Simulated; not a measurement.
# Zr2Cr2F12, r2SCAN: a self-consistent calculation at fixed positions

Program: an electronic-structure code (development build), plane waves with its own PAW datasets. The cell is a known structure type with other elements put in, at an estimated volume. It was generated, and needn't be a real material.

## Input

Lengths are in Å, energies in eV and positions fractional. Keys for the starting density, mixing and convergence are left out.

```yaml
crystal:
  lattice:
    - [3.56687606, 5.27392388, 0.0]
    - [3.56687606, -5.27392388, 0.0]
    - [0.0, 0.0, -5.11835818]
  atoms:
    - { symbol: Zr, position: [0.25, 0.75, 0.5584] }
    - { symbol: Zr, position: [0.75, 0.25, 0.4416] }
    - { symbol: Cr, position: [0.25, 0.25, 0.0] }
    - { symbol: Cr, position: [0.75, 0.75, 0.0] }
    - { symbol: F, position: [0.43, 0.57, 0.847] }
    - { symbol: F, position: [0.07, 0.93, 0.847] }
    - { symbol: F, position: [0.57, 0.43, 0.153] }
    - { symbol: F, position: [0.93, 0.07, 0.153] }
    - { symbol: F, position: [0.677, 0.927, 0.753] }
    - { symbol: F, position: [0.823, 0.573, 0.753] }
    - { symbol: F, position: [0.927, 0.677, 0.247] }
    - { symbol: F, position: [0.573, 0.823, 0.247] }
    - { symbol: F, position: [0.323, 0.073, 0.247] }
    - { symbol: F, position: [0.177, 0.427, 0.247] }
    - { symbol: F, position: [0.073, 0.323, 0.753] }
    - { symbol: F, position: [0.427, 0.177, 0.753] }
kpoints:
  mp_grid: { grid: [3, 3, 4], shift: [0.0, 0.0, 0.0] }
magnetization:
  spin_polarized: false
scf:
  occupations: { method: cold, width: 0.2282 }
  lower_state_search: "off"
hamiltonian:
  pseudopotentials: { kind: paw }
  xc: r2scan
basis:
  ecutwfc: 500
```

## Result

- Free energy: -24877.9805 eV per cell, -1554.8738 eV per atom (its zero depends on the PAW datasets)
- Energy extrapolated to zero smearing: -24877.9549 eV per cell
- Valence electrons: 136
- k-points at the start of the run: 12
- Spin: not polarised

Electrons near each atom are the smooth valence density's integral over a sphere (radii in Å: Zr 1.40, Cr 1.40, F 0.96). The spheres may overlap, only waves up to 11 Å⁻¹ are summed, and the values aren't ionic charges.

| Atom | Electrons |
|---|---|
| Zr 1 | 9.41 |
| Zr 2 | 9.41 |
| Cr 3 | 14.47 |
| Cr 4 | 14.47 |
| F 5 | 6.76 |
| F 6 | 6.76 |
| F 7 | 6.76 |
| F 8 | 6.76 |
| F 9 | 6.76 |
| F 10 | 6.76 |
| F 11 | 6.76 |
| F 12 | 6.76 |
| F 13 | 6.76 |
| F 14 | 6.76 |
| F 15 | 6.76 |
| F 16 | 6.76 |

Long-wave Fourier components of the smooth valence density, as its integral over the cell times exp(-iG·r), in electrons:

| h k l | d, Å | Re | Im |
|---|---|---|---|
| 1 -1 0 | 5.274 | 22.5 | 0.00 |
| 0 0 1 | 5.118 | 22.9 | 0.00 |
| 0 1 1 | 3.869 | -2.56 | 0.00 |
| 0 1 -1 | 3.869 | 2.56 | 0.00 |
| 1 0 1 | 3.869 | 2.56 | 0.00 |
| 1 0 -1 | 3.869 | -2.56 | 0.00 |
| 1 -1 1 | 3.673 | 42.1 | 0.00 |
| 1 -1 -1 | 3.673 | 42.1 | 0.00 |
| 1 1 0 | 3.567 | -21.0 | 0.00 |
| 0 2 0 | 2.955 | -15.7 | 0.00 |
| 2 0 0 | 2.955 | -15.7 | 0.00 |
| 1 1 1 | 2.926 | -16.8 | 0.00 |
| 1 1 -1 | 2.926 | -16.8 | 0.00 |
| 1 -2 1 | 2.685 | 3.37 | 0.00 |

This state isn't known to be the ground state.
